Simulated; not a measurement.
# B2Rh3Sm, PBE0: a self-consistent calculation at fixed positions

Program: an electronic-structure code (development build), plane waves with its own PAW datasets. The cell is a known structure type with other elements put in, at an estimated volume. It was generated, and needn't be a real material.

## Input

Lengths are in Å, energies in eV and positions fractional. Keys for the starting density, mixing and convergence are left out.

```yaml
crystal:
  lattice:
    - [5.49999606, 0.0, 0.0]
    - [-2.74999803, 4.76313925, 0.0]
    - [0.0, 0.0, 2.97750853]
  atoms:
    - { symbol: B, position: [0.3333, 0.6667, 0.0] }
    - { symbol: B, position: [0.6666, 0.3333, 0.0] }
    - { symbol: Rh, position: [0.5, 0.0, 0.5], spin: 1.0 }
    - { symbol: Rh, position: [0.5, 0.5, 0.5], spin: -1.0 }
    - { symbol: Rh, position: [0.0, 0.5, 0.5], spin: 1.0 }
    - { symbol: Sm, position: [0.0, 0.0, 0.0], spin: -5.0 }
kpoints:
  mp_grid: { grid: [4, 4, 6], shift: [0, 0, 0] }
magnetization:
  spin_polarized: true
scf:
  occupations: { method: fermi_dirac, width: 0.0204 }
hamiltonian:
  pseudopotentials: { kind: paw }
  xc: pbe0
basis:
  ecutwfc: 420
```

## Result

- Free energy: -27774.3355 eV per cell, -4629.0559 eV per atom (its zero depends on the PAW datasets)
- Energy extrapolated to zero smearing: -27774.3355 eV per cell
- Valence electrons: 73
- k-points at the start of the run: 40
- Spin: collinear
- Total spin moment of the cell: about -5.5 μB

Electrons near each atom are the smooth valence density's integral over a sphere (radii in Å: B 1.15, Rh 1.40, Sm 1.40). The spheres may overlap, only waves up to 11 Å⁻¹ are summed, and the values aren't ionic charges. The spin moments are the program's own, from other spheres that don't overlap.

| Atom | Electrons | Spin moment, μB |
|---|---|---|
| B 1 | 3.09 | 0.01 |
| B 2 | 3.09 | 0.01 |
| Rh 3 | 16.72 | -0.14 |
| Rh 4 | 16.72 | -0.12 |
| Rh 5 | 16.72 | 0.23 |
| Sm 6 | 13.72 | -5.25 |

Long-wave Fourier components of the smooth valence density, as its integral over the cell times exp(-iG·r), in electrons:

| h k l | d, Å | Re | Im |
|---|---|---|---|
| 0 1 0 | 4.763 | -4.13 | 0.00 |
| 1 0 0 | 4.763 | -4.14 | 0.00 |
| 1 -1 0 | 4.763 | -4.14 | 0.00 |
| 0 0 1 | 2.978 | -20.8 | 0.00 |
| 1 1 0 | 2.750 | 0.06 | 0.00 |
| 1 -2 0 | 2.750 | 0.06 | 0.00 |
| 2 -1 0 | 2.750 | 0.06 | 0.00 |
| 0 1 1 | 2.525 | 15.1 | 0.00 |
| 0 1 -1 | 2.525 | 15.1 | 0.00 |
| 1 0 1 | 2.525 | 15.1 | 0.00 |
| 1 0 -1 | 2.525 | 15.1 | 0.00 |
| 1 -1 1 | 2.525 | 15.1 | 0.00 |
| 1 -1 -1 | 2.525 | 15.1 | 0.00 |
| 0 2 0 | 2.382 | 31.0 | 0.00 |

This state isn't known to be the ground state. A hybrid can settle in a wrong state on a partly filled d or f shell, so these values are doubtful.
